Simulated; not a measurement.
# Sn4Sr2Cu2, a composed functional +U: a self-consistent calculation at fixed positions

Program: an electronic-structure code (development build), plane waves with its own PAW datasets. The cell is strained, with displaced atoms. It was generated, and needn't be a real material.

## Input

Lengths are in Å, energies in eV and positions fractional. Keys for the starting density, mixing and convergence are left out.

```yaml
crystal:
  lattice:
    - [4.605897, 0.032169, -0.024564]
    - [2.234142, -9.716967, -0.367232]
    - [0.024296, -0.16413, -4.437439]
  atoms:
    - { symbol: Sn, position: [0.045846, 0.911606, 0.748326] }
    - { symbol: Sn, position: [0.956148, 0.083212, 0.23925] }
    - { symbol: Sr, position: [0.400479, 0.217799, 0.740354] }
    - { symbol: Sr, position: [0.613097, 0.783039, 0.257466] }
    - { symbol: Sn, position: [0.748953, 0.498866, 0.750954] }
    - { symbol: Sn, position: [0.239173, 0.497885, 0.248769] }
    - { symbol: Cu, position: [0.177713, 0.655474, 0.7399] }
    - { symbol: Cu, position: [0.830778, 0.34674, 0.247935] }
kpoints:
  mp_grid: { grid: [4, 2, 4], shift: [0.0, 0.5, 0.5] }
magnetization:
  spin_polarized: false
scf:
  occupations: { method: fermi_dirac, width: 0.0738 }
  lower_state_search: "off"
hamiltonian:
  pseudopotentials: { kind: paw }
  xc: { exchange: rpbe, correlation: lda }
  hubbard:
    projectors: all-electron-ortho-atomic
    sites: [{ species: Cu, l: d, u_eff: 2.51 }]
basis:
  ecutwfc: 420
```

## Result

- Free energy: -44872.9896 eV per cell, -5609.1237 eV per atom (its zero depends on the PAW datasets)
- Energy extrapolated to zero smearing: -44872.9710 eV per cell
- Valence electrons: 114
- k-points at the start of the run: 16
- Spin: not polarised

Electrons near each atom are the smooth valence density's integral over a sphere (radii in Å: Sn 1.40, Sr 1.40, Cu 1.40). The spheres may overlap, only waves up to 11 Å⁻¹ are summed, and the values aren't ionic charges.

| Atom | Electrons |
|---|---|
| Sn 1 | 12.46 |
| Sn 2 | 12.45 |
| Sr 3 | 8.05 |
| Sr 4 | 8.06 |
| Sn 5 | 12.37 |
| Sn 6 | 12.37 |
| Cu 7 | 18.65 |
| Cu 8 | 18.66 |

Eigenvalues of the Hubbard occupation matrices (for one spin):

- Cu 7 3d: 0.98 0.98 0.98 0.99 0.99
- Cu 8 3d: 0.97 0.98 0.98 0.99 0.99

Long-wave Fourier components of the smooth valence density, as its integral over the cell times exp(-iG·r), in electrons:

| h k l | d, Å | Re | Im |
|---|---|---|---|
| 0 1 0 | 9.713 | -20.9 | 0.24 |
| 0 2 0 | 4.856 | 7.47 | 1.04 |
| 1 0 0 | 4.496 | 26.2 | -0.07 |
| 1 1 0 | 4.466 | 25.5 | 0.11 |
| 0 0 1 | 4.428 | -0.81 | -0.02 |
| 0 1 1 | 4.146 | -24.8 | -1.35 |
| 0 1 -1 | 3.922 | 26.0 | -1.37 |
| 1 -1 0 | 3.779 | -13.8 | 0.10 |
| 1 2 0 | 3.727 | -12.0 | 1.42 |
| 0 2 1 | 3.399 | 18.2 | -0.42 |
| 0 3 0 | 3.237 | 5.61 | -1.15 |
| 1 1 1 | 3.190 | -19.4 | 0.75 |
| 1 0 -1 | 3.164 | -19.6 | 2.85 |
| 0 2 -1 | 3.159 | -15.6 | 1.38 |

This state isn't known to be the ground state.
